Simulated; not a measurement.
# S4Br4Bi4, PBE: a self-consistent calculation at fixed positions

Program: an electronic-structure code (development build), plane waves with its own PAW datasets. The cell is a known structure type with other elements put in, then strained and with its atoms displaced. It was generated, and needn't be a real material.

## Input

Lengths are in Å, energies in eV and positions fractional. Keys for the starting density, mixing and convergence are left out.

```yaml
crystal:
  lattice:
    - [8.065201, -0.322197, 0.160866]
    - [-0.381136, 9.979893, -0.122386]
    - [0.07749, -0.049838, 4.082839]
  atoms:
    - { symbol: S, position: [0.801223, 0.107045, 0.231943] }
    - { symbol: S, position: [0.170547, 0.913598, 0.721359] }
    - { symbol: S, position: [0.336998, 0.412854, 0.267112] }
    - { symbol: S, position: [0.694972, 0.577581, 0.7512] }
    - { symbol: Br, position: [0.524318, 0.823133, 0.223834] }
    - { symbol: Br, position: [0.486158, 0.184443, 0.712535] }
    - { symbol: Br, position: [0.011877, 0.666562, 0.304185] }
    - { symbol: Br, position: [0.986397, 0.331606, 0.729461] }
    - { symbol: Bi, position: [0.111738, 0.152554, 0.302415] }
    - { symbol: Bi, position: [0.83557, 0.867966, 0.788085] }
    - { symbol: Bi, position: [0.613263, 0.345892, 0.236019] }
    - { symbol: Bi, position: [0.381595, 0.626886, 0.753548] }
kpoints:
  mp_grid: { grid: [3, 2, 5], shift: [0.0, 0.5, 0.0] }
magnetization:
  spin_polarized: false
scf:
  occupations: { method: gaussian, width: 0.1104 }
  lower_state_search: "off"
hamiltonian:
  pseudopotentials: { kind: paw }
  xc: pbe
basis:
  ecutwfc: 420
```

## Result

- Free energy: -64330.1123 eV per cell, -5360.8427 eV per atom (its zero depends on the PAW datasets)
- Energy extrapolated to zero smearing: -64330.1123 eV per cell
- Valence electrons: 112
- k-points at the start of the run: 15
- Spin: not polarised

Electrons near each atom are the smooth valence density's integral over a sphere (radii in Å: S 1.32, Br 1.40, Bi 1.40). The spheres may overlap, only waves up to 11 Å⁻¹ are summed, and the values aren't ionic charges.

| Atom | Electrons |
|---|---|
| S 1 | 5.24 |
| S 2 | 5.09 |
| S 3 | 5.36 |
| S 4 | 5.18 |
| Br 5 | 6.05 |
| Br 6 | 6.12 |
| Br 7 | 5.99 |
| Br 8 | 6.07 |
| Bi 9 | 12.64 |
| Bi 10 | 12.51 |
| Bi 11 | 12.76 |
| Bi 12 | 12.57 |

Long-wave Fourier components of the smooth valence density, as its integral over the cell times exp(-iG·r), in electrons:

| h k l | d, Å | Re | Im |
|---|---|---|---|
| 0 1 0 | 9.955 | -1.74 | -3.62 |
| 1 0 0 | 8.043 | -3.03 | 3.83 |
| 1 -1 0 | 6.507 | 19.7 | 4.34 |
| 1 1 0 | 6.032 | 16.6 | 2.45 |
| 0 2 0 | 4.977 | -13.1 | -0.05 |
| 1 -2 0 | 4.387 | 17.5 | 1.35 |
| 1 2 0 | 4.093 | -16.1 | -3.62 |
| 0 0 1 | 4.080 | -2.70 | 0.34 |
| 2 0 0 | 4.021 | 6.07 | -1.59 |
| 2 -1 0 | 3.833 | 15.7 | 2.11 |
| 0 1 -1 | 3.805 | 22.8 | 4.37 |
| 0 1 1 | 3.746 | -22.5 | 3.70 |
| 1 0 1 | 3.695 | -4.22 | 5.16 |
| 2 1 0 | 3.632 | -23.7 | -7.66 |

This state isn't known to be the ground state.
